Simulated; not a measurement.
# In2Ir2O8, PBE +U: a self-consistent calculation at fixed positions

Program: an electronic-structure code (development build), plane waves with its own PAW datasets. The cell is a known structure type with other elements put in, at an estimated volume. It was generated, and needn't be a real material.

## Input

Lengths are in Å, energies in eV and positions fractional. Keys for the starting density, mixing and convergence are left out.

```yaml
crystal:
  lattice:
    - [4.2118999, 0.0, 4.22317]
    - [0.0, 2.62491523, 0.0]
    - [3.82834395, 0.0, -4.22317]
  atoms:
    - { symbol: In, position: [0.0, 0.0, 0.0] }
    - { symbol: In, position: [0.5, 0.0, 0.5] }
    - { symbol: Ir, position: [0.0, 0.5, 0.5] }
    - { symbol: Ir, position: [0.5, 0.5, 0.0] }
    - { symbol: O, position: [0.01, 0.0, 0.68] }
    - { symbol: O, position: [0.51, 0.0, 0.18] }
    - { symbol: O, position: [0.49, 0.0, 0.82] }
    - { symbol: O, position: [0.99, 0.0, 0.32] }
    - { symbol: O, position: [0.294, 0.5, 0.48] }
    - { symbol: O, position: [0.794, 0.5, 0.98] }
    - { symbol: O, position: [0.206, 0.5, 0.02] }
    - { symbol: O, position: [0.706, 0.5, 0.52] }
kpoints:
  mp_grid: { grid: [3, 7, 3], shift: [0.0, 0.5, 0.0] }
magnetization:
  spin_polarized: true
scf:
  occupations: { method: gaussian, width: 0.0224 }
hamiltonian:
  pseudopotentials: { kind: paw }
  xc: pbe
  hubbard:
    projectors: all-electron-ortho-atomic
    sites:
      - { species: Ir, l: d, u_eff: 3.11 }
      - { species: O, l: p, u_eff: 0.0 }
    v: [{ species: [Ir, O], l: [d, p], v: 0.65, r_cut: 1.998 }]
basis:
  ecutwfc: 420
```

## Result

- Free energy: -39556.2759 eV per cell, -3296.3563 eV per atom (its zero depends on the PAW datasets)
- Energy extrapolated to zero smearing: -39556.2754 eV per cell
- Valence electrons: 108
- k-points at the start of the run: 32 (the crystal's symmetry wasn't imposed)
- Spin: collinear
- Total spin moment of the cell: about 0.0 μB

Electrons near each atom are the smooth valence density's integral over a sphere (radii in Å: In 1.40, Ir 1.40, O 0.95). The spheres may overlap, only waves up to 11 Å⁻¹ are summed, and the values aren't ionic charges. The spin moments are the program's own, from other spheres that don't overlap.

| Atom | Electrons | Spin moment, μB |
|---|---|---|
| In 1 | 14.75 | 0.00 |
| In 2 | 14.75 | 0.00 |
| Ir 3 | 20.76 | 0.01 |
| Ir 4 | 20.76 | -0.01 |
| O 5 | 6.56 | 0.00 |
| O 6 | 6.56 | 0.00 |
| O 7 | 6.56 | 0.00 |
| O 8 | 6.56 | 0.00 |
| O 9 | 6.29 | 0.00 |
| O 10 | 6.29 | 0.00 |
| O 11 | 6.29 | 0.00 |
| O 12 | 6.29 | 0.00 |

Long-wave Fourier components of the smooth valence density, as its integral over the cell times exp(-iG·r), in electrons:

| h k l | d, Å | Re | Im |
|---|---|---|---|
| 1 0 -1 | 4.223 | -7.78 | 0.00 |
| 1 0 1 | 4.016 | -10.2 | 0.00 |
| 2 0 0 | 2.978 | 37.0 | 0.00 |
| 0 0 2 | 2.846 | 38.9 | 0.00 |
| 0 1 0 | 2.625 | -4.02 | 0.00 |
| 1 1 -1 | 2.229 | 12.7 | 0.00 |
| 1 -1 -1 | 2.229 | 12.7 | 0.00 |
| 1 1 1 | 2.197 | 17.4 | 0.00 |
| 1 -1 1 | 2.197 | 17.4 | 0.00 |
| 2 0 -2 | 2.112 | 6.79 | 0.00 |
| 2 0 2 | 2.008 | 0.25 | 0.00 |
| 2 1 0 | 1.969 | 21.0 | 0.00 |
| 2 -1 0 | 1.969 | 21.0 | 0.00 |
| 0 1 2 | 1.930 | -20.7 | 0.00 |

This state isn't known to be the ground state.
